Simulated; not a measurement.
# Ba2CuBrO2, a composed functional: a self-consistent calculation at fixed positions

Program: an electronic-structure code (development build), plane waves with its own PAW datasets. The cell is strained, with displaced atoms. It was generated, and needn't be a real material.

## Input

Lengths are in Å, energies in eV and positions fractional. Keys for the starting density, mixing and convergence are left out.

```yaml
crystal:
  lattice:
    - [4.195016, 0.055096, -0.005846]
    - [-2.049794, 3.678882, 0.012038]
    - [-2.094993, 1.232037, 9.77073]
  atoms:
    - { symbol: Ba, position: [0.750745, 0.257159, 0.246447] }
    - { symbol: Ba, position: [0.254986, 0.765745, 0.757234] }
    - { symbol: Cu, position: [0.50311, 0.49572, 0.501907], spin: 1.0 }
    - { symbol: Br, position: [0.999557, 0.001962, 0.997407] }
    - { symbol: O, position: [0.424682, 0.550073, 0.311566] }
    - { symbol: O, position: [0.560248, 0.446885, 0.679934] }
kpoints:
  mp_grid: { grid: [3, 3, 1], shift: [0, 0, 0] }
magnetization:
  spin_polarized: true
scf:
  occupations: { method: fermi_dirac }
hamiltonian:
  pseudopotentials: { kind: paw }
  xc:
    exchange: pbe
    correlation: pbe
    exx: { coeff: 0.102, omega: 0.339 }
total_charge: -1
basis:
  ecutwfc: 420
```

## Result

The hybrid ran on the mesh above. Its free energy and density were then corrected to a 5×5×2 mesh, by adding the change that a PBE run showed between the two meshes.

- Free energy: -22444.4558 eV per cell, -3740.7426 eV per atom (its zero depends on the PAW datasets)
- Valence electrons: 59
- k-points at the start of the run: 5
- Spin: collinear
- Total spin moment of the cell: about 0.6 μB

Electrons near each atom are the smooth valence density's integral over a sphere (radii in Å: Ba 1.40, Cu 1.40, Br 1.40, O 0.95). The spheres may overlap, only waves up to 11 Å⁻¹ are summed, and the values aren't ionic charges. The spin moments are the program's own, from other spheres that don't overlap.

| Atom | Electrons | Spin moment, μB |
|---|---|---|
| Ba 1 | 7.49 | 0.02 |
| Ba 2 | 7.47 | 0.02 |
| Cu 3 | 19.30 | 0.05 |
| Br 4 | 6.20 | 0.01 |
| O 5 | 5.70 | 0.03 |
| O 6 | 5.74 | 0.02 |

Long-wave Fourier components of the smooth valence density, as its integral over the cell times exp(-iG·r), in electrons:

| h k l | d, Å | Re | Im |
|---|---|---|---|
| 0 0 1 | 9.765 | -16.3 | 0.18 |
| 0 0 2 | 4.882 | 1.99 | -0.34 |
| 0 1 0 | 3.674 | -21.2 | -0.58 |
| 1 0 0 | 3.662 | -21.2 | -0.12 |
| 0 1 1 | 3.596 | 17.0 | 1.26 |
| 1 -1 -1 | 3.585 | -21.5 | 0.41 |
| 1 0 -1 | 3.579 | 17.7 | 0.04 |
| 1 -1 0 | 3.501 | 17.5 | -0.87 |
| 0 1 -1 | 3.300 | 27.4 | -0.02 |
| 1 0 1 | 3.296 | 26.4 | -0.65 |
| 0 0 3 | 3.255 | -3.68 | 1.48 |
| 1 -1 -2 | 3.244 | 26.2 | 0.19 |
| 0 1 2 | 3.139 | -8.46 | 0.35 |
| 1 0 -2 | 3.123 | -9.04 | -0.18 |

This state isn't known to be the ground state.
